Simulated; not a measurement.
# RhW, r2SCAN: a self-consistent calculation at fixed positions

Program: an electronic-structure code (development build), plane waves with its own PAW datasets. The system is an isolated atom, molecule or cluster in a periodic box.

## Input

Lengths are in Å, energies in eV and positions fractional. Keys for the starting density, mixing and convergence are left out.

```yaml
crystal:
  lattice:
    - [12.620927, 0.0, 0.0]
    - [0.0, 10.91231, 0.0]
    - [0.0, 0.0, 10.218016]
  atoms:
    - { symbol: Rh, position: [0.648563183, 0.585370624, 0.44282908], spin: 3.0 }
    - { symbol: W, position: [0.351436817, 0.414629376, 0.55717092], spin: -4.0 }
kpoints:
  mp_grid: { grid: [1, 1, 1], shift: [0.0, 0.0, 0.0] }
magnetization:
  spin_polarized: true
scf:
  occupations: { method: fermi_dirac }
hamiltonian:
  pseudopotentials: { kind: paw }
  xc: r2scan
basis:
  ecutwfc: 500
```

## Result

- Free energy: -16799.3585 eV per cell, -8399.6793 eV per atom (its zero depends on the PAW datasets)
- Energy extrapolated to zero smearing: -16799.3520 eV per cell
- Valence electrons: 31
- k-points at the start of the run: 1
- Spin: collinear
- Total spin moment of the cell: about -3.0 μB

Electrons near each atom are the smooth valence density's integral over a sphere (radii in Å: Rh 1.40, W 1.40). The spheres may overlap, only waves up to 11 Å⁻¹ are summed, and the values aren't ionic charges. The spin moments are the program's own, from other spheres that don't overlap.

| Atom | Electrons | Spin moment, μB |
|---|---|---|
| Rh 1 | 15.59 | 2.58 |
| W 2 | 12.06 | -5.29 |

Long-wave Fourier components of the smooth valence density, as its integral over the cell times exp(-iG·r), in electrons:

| h k l | d, Å | Re | Im |
|---|---|---|---|
| 1 0 0 | 12.621 | -17.8 | 2.50 |
| 0 1 0 | 10.912 | -25.4 | 1.60 |
| 0 0 1 | 10.218 | -27.5 | -1.10 |
| 1 1 0 | 8.255 | 2.94 | -3.15 |
| 1 -1 0 | 8.255 | 26.3 | -1.23 |
| 1 0 1 | 7.942 | 23.8 | -1.73 |
| 1 0 -1 | 7.942 | 7.84 | -3.05 |
| 0 1 1 | 7.459 | 27.6 | -0.56 |
| 0 1 -1 | 7.459 | 17.5 | -2.49 |
| 1 1 1 | 6.421 | -12.1 | 2.89 |
| 1 1 -1 | 6.421 | 6.84 | 3.11 |
| 1 -1 1 | 6.421 | -27.1 | 0.12 |
| 1 -1 -1 | 6.421 | -19.7 | 2.21 |
| 2 0 0 | 6.311 | -7.80 | -3.08 |

This state isn't known to be the ground state.
